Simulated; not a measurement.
# Te6Cr2Si2, PBE: a self-consistent calculation at fixed positions

Program: an electronic-structure code (development build), plane waves with its own PAW datasets. The cell is a known structure type with other elements put in, at an estimated volume. It was generated, and needn't be a real material.

## Input

Lengths are in Å, energies in eV and positions fractional. Keys for the starting density, mixing and convergence are left out.

```yaml
crystal:
  lattice:
    - [6.79391, 0.0, 0.0]
    - [-3.396955, 5.883702, 0.0]
    - [-3.396955, 1.961234, 6.799528]
  atoms:
    - { symbol: Te, position: [0.9112, 0.7188, 0.7446] }
    - { symbol: Te, position: [0.2812, 0.4478, 0.7446] }
    - { symbol: Te, position: [0.5522, 0.0888, 0.7446] }
    - { symbol: Te, position: [0.0888, 0.2812, 0.2554] }
    - { symbol: Te, position: [0.7188, 0.5522, 0.2554] }
    - { symbol: Te, position: [0.4478, 0.9112, 0.2554] }
    - { symbol: Cr, position: [0.3302, 0.6698, 0.9906] }
    - { symbol: Cr, position: [0.6698, 0.3302, 0.0094] }
    - { symbol: Si, position: [0.059, 0.941, 0.177] }
    - { symbol: Si, position: [0.941, 0.059, 0.823] }
kpoints:
  mp_grid: { grid: [3, 3, 3], shift: [0.0, 0.0, 0.0] }
magnetization:
  spin_polarized: false
scf:
  occupations: { method: fermi_dirac, width: 0.0296 }
  lower_state_search: "off"
hamiltonian:
  pseudopotentials: { kind: paw }
  xc: pbe
basis:
  ecutwfc: 420
```

## Result

- Free energy: -49905.6322 eV per cell, -4990.5632 eV per atom (its zero depends on the PAW datasets)
- Energy extrapolated to zero smearing: -49905.6086 eV per cell
- Valence electrons: 132
- k-points at the start of the run: 6
- Spin: not polarised

Electrons near each atom are the smooth valence density's integral over a sphere (radii in Å: Te 1.40, Cr 1.40, Si 1.40). The spheres may overlap, only waves up to 11 Å⁻¹ are summed, and the values aren't ionic charges.

| Atom | Electrons |
|---|---|
| Te 1 | 14.12 |
| Te 2 | 14.12 |
| Te 3 | 14.12 |
| Te 4 | 14.12 |
| Te 5 | 14.12 |
| Te 6 | 14.12 |
| Cr 7 | 13.12 |
| Cr 8 | 13.12 |
| Si 9 | 3.42 |
| Si 10 | 3.42 |

Long-wave Fourier components of the smooth valence density, as its integral over the cell times exp(-iG·r), in electrons:

| h k l | d, Å | Re | Im |
|---|---|---|---|
| 0 0 1 | 6.800 | 25.4 | 0.00 |
| 1 0 0 | 5.653 | -14.6 | 0.00 |
| 1 -1 -1 | 5.653 | -14.6 | 0.00 |
| 0 1 0 | 5.653 | -14.6 | 0.00 |
| 1 0 -1 | 5.096 | -12.1 | 0.00 |
| 1 -1 0 | 5.096 | -12.1 | 0.00 |
| 0 1 1 | 5.096 | -12.1 | 0.00 |
| 0 1 -1 | 3.854 | -5.69 | 0.00 |
| 1 0 1 | 3.854 | -5.69 | 0.00 |
| 1 -1 -2 | 3.854 | -5.69 | 0.00 |
| 0 0 2 | 3.400 | -43.4 | 0.00 |
| 1 1 0 | 3.397 | -7.01 | 0.00 |
| 1 -2 -1 | 3.397 | -7.01 | 0.00 |
| 2 -1 -1 | 3.397 | -7.01 | 0.00 |

This state isn't known to be the ground state.
